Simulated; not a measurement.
# Ni4Ce3Ge4, r2SCAN: a self-consistent calculation at fixed positions

Program: an electronic-structure code (development build), plane waves with its own PAW datasets. The cell is a known structure type with other elements put in, at an estimated volume. It was generated, and needn't be a real material.

## Input

Lengths are in Å, energies in eV and positions fractional. Keys for the starting density, mixing and convergence are left out.

```yaml
crystal:
  lattice:
    - [0.0, 0.0, 4.155745]
    - [0.0, -6.629724, 0.0]
    - [6.901814, 3.314862, -2.077873]
  atoms:
    - { symbol: Ni, position: [0.33, 0.1389, 0.66] }
    - { symbol: Ni, position: [0.67, 0.8611, 0.34] }
    - { symbol: Ni, position: [0.33, 0.5211, 0.66] }
    - { symbol: Ni, position: [0.67, 0.4789, 0.34] }
    - { symbol: Ce, position: [0.1294, 0.1294, 0.2588] }
    - { symbol: Ce, position: [0.8706, 0.8706, 0.7412] }
    - { symbol: Ge, position: [0.5, 0.8088, 0.0] }
    - { symbol: Ge, position: [0.5, 0.1912, 0.0] }
    - { symbol: Ge, position: [0.2156, 0.7156, 0.4312] }
    - { symbol: Ge, position: [0.7844, 0.2844, 0.5688] }
    - { symbol: Ce, position: [0.0, 0.5, 0.0] }
kpoints:
  mp_grid: { grid: [5, 3, 3], shift: [0.5, 0.0, 0.5] }
magnetization:
  spin_polarized: false
scf:
  occupations: { method: fermi_dirac }
  lower_state_search: standard
hamiltonian:
  pseudopotentials: { kind: paw }
  xc: r2scan
basis:
  ecutwfc: 500
```

## Result

- Free energy: -60369.2278 eV per cell, -5488.1116 eV per atom (its zero depends on the PAW datasets)
- Energy extrapolated to zero smearing: -60369.0179 eV per cell
- Valence electrons: 164
- k-points at the start of the run: 16
- Spin: not polarised

Electrons near each atom are the smooth valence density's integral over a sphere (radii in Å: Ni 1.38, Ce 1.40, Ge 1.40). The spheres may overlap, only waves up to 11 Å⁻¹ are summed, and the values aren't ionic charges.

| Atom | Electrons |
|---|---|
| Ni 1 | 17.79 |
| Ni 2 | 17.79 |
| Ni 3 | 17.79 |
| Ni 4 | 17.79 |
| Ce 5 | 9.40 |
| Ce 6 | 9.40 |
| Ge 7 | 13.38 |
| Ge 8 | 13.38 |
| Ge 9 | 13.32 |
| Ge 10 | 13.32 |
| Ce 11 | 9.35 |

Long-wave Fourier components of the smooth valence density, as its integral over the cell times exp(-iG·r), in electrons:

| h k l | d, Å | Re | Im |
|---|---|---|---|
| 0 0 1 | 6.902 | -25.3 | 0.00 |
| 0 1 0 | 5.976 | -4.47 | 0.00 |
| 0 1 -1 | 5.976 | -4.47 | 0.00 |
| 1 0 -1 | 3.979 | -31.1 | 0.00 |
| 1 0 0 | 3.979 | -31.1 | 0.00 |
| 0 1 1 | 3.780 | 26.7 | 0.00 |
| 0 1 -2 | 3.780 | 26.7 | 0.00 |
| 1 1 -1 | 3.521 | -1.80 | 0.00 |
| 1 -1 0 | 3.521 | -1.80 | 0.00 |
| 0 0 2 | 3.451 | 4.22 | 0.00 |
| 0 2 -1 | 3.315 | -20.9 | 0.00 |
| 1 1 0 | 3.136 | -5.29 | 0.00 |
| 1 1 -2 | 3.136 | -5.29 | 0.00 |
| 1 -1 1 | 3.136 | -5.29 | 0.00 |

This state isn't known to be the ground state.
